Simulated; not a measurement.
# Pt6In6Gd6, PBE: a self-consistent calculation at fixed positions

Program: an electronic-structure code (development build), plane waves with its own PAW datasets. The cell is a slab in vacuum. It was generated, and needn't be a real material.

## Input

Lengths are in Å, energies in eV and positions fractional. Keys for the starting density, mixing and convergence are left out.

```yaml
crystal:
  lattice:
    - [3.794796, 0.0, 0.0]
    - [0.0434, -12.997257, 0.0]
    - [0.0, 0.0, 19.35086]
  atoms:
    - { symbol: Pt, position: [0.493878, 0.32724, 0.124332] }
    - { symbol: Pt, position: [0.530478, 0.830216, 0.324133] }
    - { symbol: In, position: [0.972915, 0.862002, 0.040205] }
    - { symbol: In, position: [0.945147, 0.318526, 0.252103] }
    - { symbol: In, position: [0.966901, 0.248985, 0.082813] }
    - { symbol: In, position: [0.999661, 0.703962, 0.289823] }
    - { symbol: In, position: [0.117781, 0.461802, 0.08311] }
    - { symbol: In, position: [0.988253, 0.970416, 0.291366] }
    - { symbol: Gd, position: [0.549834, 0.839876, 0.171272] }
    - { symbol: Gd, position: [0.584272, 0.328745, 0.367602] }
    - { symbol: Gd, position: [0.536368, 0.035581, 0.012058] }
    - { symbol: Gd, position: [0.428917, 0.552237, 0.220432] }
    - { symbol: Gd, position: [0.466611, 0.647839, 0.022405] }
    - { symbol: Gd, position: [0.484413, 0.133991, 0.208113] }
    - { symbol: Pt, position: [0.941385, 0.668321, 0.131448] }
    - { symbol: Pt, position: [0.042779, 0.167268, 0.346731] }
    - { symbol: Pt, position: [0.001019, 0.02006, 0.137724] }
    - { symbol: Pt, position: [0.045427, 0.517721, 0.323061] }
kpoints:
  mp_grid: { grid: [5, 2, 1], shift: [0.5, 0.0, 0.0] }
magnetization:
  spin_polarized: false
scf:
  occupations: { method: fermi_dirac }
  lower_state_search: "off"
hamiltonian:
  pseudopotentials: { kind: paw }
  xc: pbe
basis:
  ecutwfc: 420
```

## Result

- Free energy: -164680.0828 eV per cell, -9148.8935 eV per atom (its zero depends on the PAW datasets)
- Energy extrapolated to zero smearing: -164677.4662 eV per cell
- Valence electrons: 294
- k-points at the start of the run: 6
- Spin: not polarised

Electrons near each atom are the smooth valence density's integral over a sphere (radii in Å: Pt 1.40, In 1.40, Gd 1.40). The spheres may overlap, only waves up to 11 Å⁻¹ are summed, and the values aren't ionic charges.

| Atom | Electrons |
|---|---|
| Pt 1 | 17.51 |
| Pt 2 | 17.04 |
| In 3 | 11.62 |
| In 4 | 11.65 |
| In 5 | 12.08 |
| In 6 | 11.79 |
| In 7 | 11.71 |
| In 8 | 11.55 |
| Gd 9 | 15.92 |
| Gd 10 | 15.98 |
| Gd 11 | 15.87 |
| Gd 12 | 16.06 |
| Gd 13 | 15.91 |
| Gd 14 | 15.98 |
| Pt 15 | 17.05 |
| Pt 16 | 16.93 |
| Pt 17 | 17.05 |
| Pt 18 | 17.07 |

Long-wave Fourier components of the smooth valence density, as its integral over the cell times exp(-iG·r), in electrons:

| h k l | d, Å | Re | Im |
|---|---|---|---|
| 0 0 1 | 19.351 | 77.6 | -206 |
| 0 1 0 | 12.997 | 2.67 | -1.18 |
| 0 1 1 | 10.789 | 5.13 | 19.3 |
| 0 1 -1 | 10.789 | 14.9 | 12.1 |
| 0 0 2 | 9.675 | -49.3 | -41.7 |
| 0 1 2 | 7.761 | 14.8 | -1.58 |
| 0 1 -2 | 7.761 | -1.73 | 5.87 |
| 0 2 0 | 6.499 | -7.34 | -5.08 |
| 0 0 3 | 6.450 | 41.2 | -24.7 |
| 0 2 1 | 6.160 | 10.7 | -2.78 |
| 0 2 -1 | 6.160 | 9.75 | -21.9 |
| 0 1 3 | 5.778 | -16.0 | 11.5 |
| 0 1 -3 | 5.778 | 17.1 | 1.50 |
| 0 2 2 | 5.395 | -1.80 | -6.07 |

This state isn't known to be the ground state.
